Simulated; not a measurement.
# Br4Ti2, a composed functional: a self-consistent calculation at fixed positions

Program: an electronic-structure code (development build), plane waves with its own PAW datasets. The cell is a known structure type with other elements put in, at an estimated volume. It was generated, and needn't be a real material.

## Input

Lengths are in Å, energies in eV and positions fractional. Keys for the starting density, mixing and convergence are left out.

```yaml
crystal:
  lattice:
    - [1.92322, 3.331114, 0.0]
    - [-1.92322, 3.331114, 0.0]
    - [0.0, 0.0, 12.12425]
  atoms:
    - { symbol: Br, position: [0.3333, 0.3334, 0.0] }
    - { symbol: Br, position: [0.6666, 0.6667, 0.5] }
    - { symbol: Ti, position: [0.3333, 0.3334, 0.375] }
    - { symbol: Ti, position: [0.6666, 0.6667, 0.875] }
    - { symbol: Br, position: [0.0, 0.0, 0.25] }
    - { symbol: Br, position: [0.0, 0.0, 0.75] }
kpoints:
  mp_grid: { grid: [5, 5, 2], shift: [0.0, 0.0, 0.5] }
magnetization:
  spin_polarized: false
scf:
  occupations: { method: fermi_dirac }
  lower_state_search: "off"
hamiltonian:
  pseudopotentials: { kind: paw }
  xc: { exchange: r2scan, correlation: pbesol }
basis:
  ecutwfc: 500
```

## Result

- Free energy: -16219.1667 eV per cell, -2703.1945 eV per atom (its zero depends on the PAW datasets)
- Energy extrapolated to zero smearing: -16219.0246 eV per cell
- Valence electrons: 52
- k-points at the start of the run: 15
- Spin: not polarised

Electrons near each atom are the smooth valence density's integral over a sphere (radii in Å: Br 1.40, Ti 1.40). The spheres may overlap, only waves up to 11 Å⁻¹ are summed, and the values aren't ionic charges.

| Atom | Electrons |
|---|---|
| Br 1 | 6.19 |
| Br 2 | 6.19 |
| Ti 3 | 10.65 |
| Ti 4 | 10.65 |
| Br 5 | 6.19 |
| Br 6 | 6.19 |

Long-wave Fourier components of the smooth valence density, as its integral over the cell times exp(-iG·r), in electrons:

| h k l | d, Å | Re | Im |
|---|---|---|---|
| 0 0 2 | 6.062 | 0.00 | 20.5 |
| 0 1 0 | 3.331 | -4.42 | 0.00 |
| 1 0 0 | 3.331 | -4.42 | 0.00 |
| 1 1 0 | 3.331 | -4.41 | 0.00 |
| 0 1 1 | 3.212 | -9.33 | 3.77 |
| 0 1 -1 | 3.212 | 9.33 | 3.76 |
| 1 0 1 | 3.212 | -9.33 | 3.76 |
| 1 0 -1 | 3.212 | 9.33 | 3.77 |
| 1 1 1 | 3.212 | 9.33 | -3.77 |
| 1 1 -1 | 3.212 | -9.33 | -3.77 |
| 0 0 4 | 3.031 | -2.98 | 0.00 |
| 0 1 2 | 2.919 | -8.16 | -7.09 |
| 0 1 -2 | 2.919 | -8.15 | 7.09 |
| 1 0 2 | 2.919 | -8.15 | -7.09 |

This state isn't known to be the ground state.
